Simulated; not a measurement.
# K2Mn2Sb2, RPBE with spin-orbit coupling: a self-consistent calculation at fixed positions

Program: an electronic-structure code (development build), plane waves with its own PAW datasets. The cell is a known structure type with other elements put in, at an estimated volume. It was generated, and needn't be a real material.

## Input

Lengths are in Å, energies in eV and positions fractional. Keys for the starting density, mixing and convergence are left out.

```yaml
crystal:
  lattice:
    - [2.092678, 3.624624, 0.0]
    - [-2.092678, 3.624624, 0.0]
    - [0.0, 0.0, 12.643623]
  atoms:
    - { symbol: K, position: [0.3333, 0.3334, 0.7018] }
    - { symbol: K, position: [0.6666, 0.6667, 0.2018] }
    - { symbol: Mn, position: [0.0, 0.0, 0.0], spin: 4.5, spin_axis: [0.5, 0.86603, 0.0] }
    - { symbol: Mn, position: [0.0, 0.0, 0.5], spin: 4.5, spin_axis: [0.5, 0.86603, 0.0] }
    - { symbol: Sb, position: [0.3333, 0.3334, 0.3923] }
    - { symbol: Sb, position: [0.6666, 0.6667, 0.8923] }
kpoints:
  mp_grid: { grid: [5, 5, 2], shift: [0.0, 0.0, 0.5] }
magnetization:
  noncollinear: true
  spin_orbit: true
scf:
  occupations: { method: fermi_dirac, width: 0.1487 }
hamiltonian:
  pseudopotentials: { kind: paw_fr }
  xc: rpbe
basis:
  ecutwfc: 420
```

## Result

- Free energy: -23881.5459 eV per cell, -3980.2577 eV per atom (its zero depends on the PAW datasets)
- Energy extrapolated to zero smearing: -23881.3748 eV per cell
- Valence electrons: 78
- k-points at the start of the run: 50
- Spin: spinor wavefunctions
- Total spin moment of the cell: about (1.9, 4.1, 7.8) μB

Electrons near each atom are the smooth valence density's integral over a sphere (radii in Å: K 1.40, Mn 1.40, Sb 1.40). The spheres may overlap, only waves up to 11 Å⁻¹ are summed, and the values aren't ionic charges. The spin moments are the program's own, under a smooth weight round each atom that overlaps its neighbours', so an atom can show some of a neighbour's spin and they needn't add up to the total.

| Atom | Electrons | Spin moment (x, y, z), μB |
|---|---|---|
| K 1 | 7.86 | 0.01, 0.03, 0.01 |
| K 2 | 7.86 | 0.01, 0.03, 0.01 |
| Mn 3 | 13.92 | 0.66, 1.45, 3.42 |
| Mn 4 | 13.92 | 0.65, 1.45, 3.42 |
| Sb 5 | 13.13 | 0.00, 0.00, -0.06 |
| Sb 6 | 13.13 | 0.00, 0.01, -0.06 |

Long-wave Fourier components of the smooth valence density, as its integral over the cell times exp(-iG·r), in electrons:

| h k l | d, Å | Re | Im |
|---|---|---|---|
| 0 0 2 | 6.322 | 20.4 | 17.2 |
| 0 1 0 | 3.625 | 6.60 | 0.01 |
| 1 0 0 | 3.625 | 6.60 | -0.01 |
| 1 1 0 | 3.625 | 6.61 | 0.00 |
| 0 1 1 | 3.484 | -1.40 | 16.4 |
| 0 1 -1 | 3.484 | 1.41 | 16.4 |
| 1 0 1 | 3.484 | -1.41 | 16.4 |
| 1 0 -1 | 3.484 | 1.40 | 16.4 |
| 1 1 1 | 3.484 | 1.41 | -16.4 |
| 1 1 -1 | 3.484 | -1.41 | -16.4 |
| 0 0 4 | 3.161 | 8.42 | 17.6 |
| 0 1 2 | 3.144 | 23.5 | -5.90 |
| 0 1 -2 | 3.144 | 23.5 | 5.89 |
| 1 0 2 | 3.144 | 23.5 | -5.89 |

This state isn't known to be the ground state.
